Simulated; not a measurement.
# Tl2Ga2Se4, PBE: a self-consistent calculation at fixed positions

Program: an electronic-structure code (development build), plane waves with its own PAW datasets. The cell is strained, with displaced atoms. It was generated, and needn't be a real material.

## Input

Lengths are in Å, energies in eV and positions fractional. Keys for the starting density, mixing and convergence are left out.

```yaml
crystal:
  lattice:
    - [0.001498, -0.059263, 6.521893]
    - [4.143058, -3.960026, 3.299073]
    - [4.024877, 3.843343, -3.297192]
  atoms:
    - { symbol: Tl, position: [0.248491, 0.014323, 0.020086] }
    - { symbol: Tl, position: [0.755985, 0.986338, 0.013389] }
    - { symbol: Ga, position: [0.739168, 0.498793, 0.482089] }
    - { symbol: Ga, position: [0.236958, 0.487716, 0.501407] }
    - { symbol: Se, position: [0.674364, 0.47818, 0.815055] }
    - { symbol: Se, position: [0.161292, 0.18296, 0.519051] }
    - { symbol: Se, position: [0.330717, 0.509785, 0.182152] }
    - { symbol: Se, position: [0.827503, 0.816661, 0.485879] }
kpoints:
  mp_grid: { grid: [4, 3, 3], shift: [0.0, 0.0, 0.5] }
magnetization:
  spin_polarized: false
scf:
  occupations: { method: fermi_dirac }
  lower_state_search: "off"
hamiltonian:
  pseudopotentials: { kind: paw }
  xc: pbe
basis:
  ecutwfc: 420
```

## Result

- Free energy: -52334.7922 eV per cell, -6541.8490 eV per atom (its zero depends on the PAW datasets)
- Energy extrapolated to zero smearing: -52334.7913 eV per cell
- Valence electrons: 116
- k-points at the start of the run: 19
- Spin: not polarised

Electrons near each atom are the smooth valence density's integral over a sphere (radii in Å: Tl 1.40, Ga 1.40, Se 1.40). The spheres may overlap, only waves up to 11 Å⁻¹ are summed, and the values aren't ionic charges.

| Atom | Electrons |
|---|---|
| Tl 1 | 11.17 |
| Tl 2 | 11.16 |
| Ga 3 | 12.24 |
| Ga 4 | 12.16 |
| Se 5 | 15.03 |
| Se 6 | 15.10 |
| Se 7 | 15.07 |
| Se 8 | 15.07 |

Long-wave Fourier components of the smooth valence density, as its integral over the cell times exp(-iG·r), in electrons:

| h k l | d, Å | Re | Im |
|---|---|---|---|
| 0 1 0 | 5.702 | -18.4 | -2.05 |
| 0 0 1 | 5.537 | -18.4 | -2.80 |
| 1 1 0 | 5.096 | -3.05 | -0.35 |
| 1 0 -1 | 5.095 | 0.21 | -1.20 |
| 1 1 -1 | 5.034 | 0.46 | 0.57 |
| 1 0 0 | 4.942 | 1.34 | 0.72 |
| 0 1 1 | 4.083 | 22.4 | -0.23 |
| 0 1 -1 | 3.870 | 12.5 | 1.02 |
| 2 1 -1 | 3.260 | 12.6 | -1.81 |
| 1 2 0 | 3.201 | -37.4 | -1.43 |
| 1 -1 -1 | 3.177 | -35.1 | 0.07 |
| 1 0 -2 | 3.142 | 40.0 | 0.36 |
| 1 2 -1 | 3.132 | 27.9 | 1.23 |
| 1 1 1 | 3.119 | 35.4 | 1.09 |

This state isn't known to be the ground state.
